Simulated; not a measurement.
# K2Er2S4, PBE +U: a self-consistent calculation at fixed positions

Program: an electronic-structure code (development build), plane waves with its own PAW datasets. The cell matches entry 2020014 of the Crystallography Open Database, at 1.048 times its volume per atom.

## Input

Lengths are in Å, energies in eV and positions fractional. Keys for the starting density, mixing and convergence are left out.

```yaml
crystal:
  lattice:
    - [4.05631215, 2.34190448, 14.80662108]
    - [-2.02815607, 1.17095224, 7.40331054]
    - [0.0, -2.34191464, 7.40331054]
  atoms:
    - { symbol: K, position: [0.0, 0.0, 0.0] }
    - { symbol: K, position: [0.5, 0.0, 0.0] }
    - { symbol: Er, position: [0.25, 0.5, 0.5], spin: 3.0 }
    - { symbol: Er, position: [0.75, 0.5, 0.5], spin: -3.0 }
    - { symbol: S, position: [0.117035, 0.23407, 0.23407] }
    - { symbol: S, position: [0.617035, 0.23407, 0.23407] }
    - { symbol: S, position: [0.382965, 0.76593, 0.76593] }
    - { symbol: S, position: [0.882965, 0.76593, 0.76593] }
kpoints:
  mp_grid: { grid: [3, 5, 5], shift: [0.5, 0.0, 0.0] }
magnetization:
  spin_polarized: true
scf:
  occupations: { method: fermi_dirac, width: 0.037 }
hamiltonian:
  pseudopotentials: { kind: paw }
  xc: pbe
  hubbard:
    projectors: all-electron-ortho-atomic
    sites: [{ species: Er, l: f, u_eff: 7.01 }]
basis:
  ecutwfc: 420
```

## Result

- Free energy: -30871.7498 eV per cell, -3858.9687 eV per atom (its zero depends on the PAW datasets)
- Energy extrapolated to zero smearing: -30871.7498 eV per cell
- Valence electrons: 86
- k-points at the start of the run: 24
- Spin: collinear
- Total spin moment of the cell: about 0.0 μB

Electrons near each atom are the smooth valence density's integral over a sphere (radii in Å: K 1.40, Er 1.40, S 1.32). The spheres may overlap, only waves up to 11 Å⁻¹ are summed, and the values aren't ionic charges. The spin moments are the program's own, from other spheres that don't overlap.

| Atom | Electrons | Spin moment, μB |
|---|---|---|
| K 1 | 7.85 | 0.00 |
| K 2 | 7.85 | 0.00 |
| Er 3 | 19.71 | 3.00 |
| Er 4 | 19.71 | -3.00 |
| S 5 | 5.37 | 0.00 |
| S 6 | 5.37 | 0.00 |
| S 7 | 5.37 | 0.00 |
| S 8 | 5.37 | 0.00 |

Long-wave Fourier components of the smooth valence density, as its integral over the cell times exp(-iG·r), in electrons:

| h k l | d, Å | Re | Im |
|---|---|---|---|
| 2 1 1 | 7.403 | -30.6 | 0.00 |
| 4 2 2 | 3.702 | 32.1 | 0.00 |
| 2 0 0 | 3.470 | -18.4 | 0.00 |
| 0 1 0 | 3.470 | -18.4 | 0.00 |
| 0 0 1 | 3.470 | -18.4 | 0.00 |
| 0 1 1 | 3.349 | 29.1 | 0.00 |
| 2 0 1 | 3.349 | 29.1 | 0.00 |
| 2 1 0 | 3.349 | 29.1 | 0.00 |
| 4 1 1 | 2.969 | 48.2 | 0.00 |
| 2 2 1 | 2.969 | 48.2 | 0.00 |
| 2 1 2 | 2.969 | 48.2 | 0.00 |
| 2 2 2 | 2.755 | -13.3 | 0.00 |
| 4 2 1 | 2.755 | -13.4 | 0.00 |
| 4 1 2 | 2.755 | -13.4 | 0.00 |

This state isn't known to be the ground state. An open f shell has many self-consistent states, and a run often ends in a higher one.
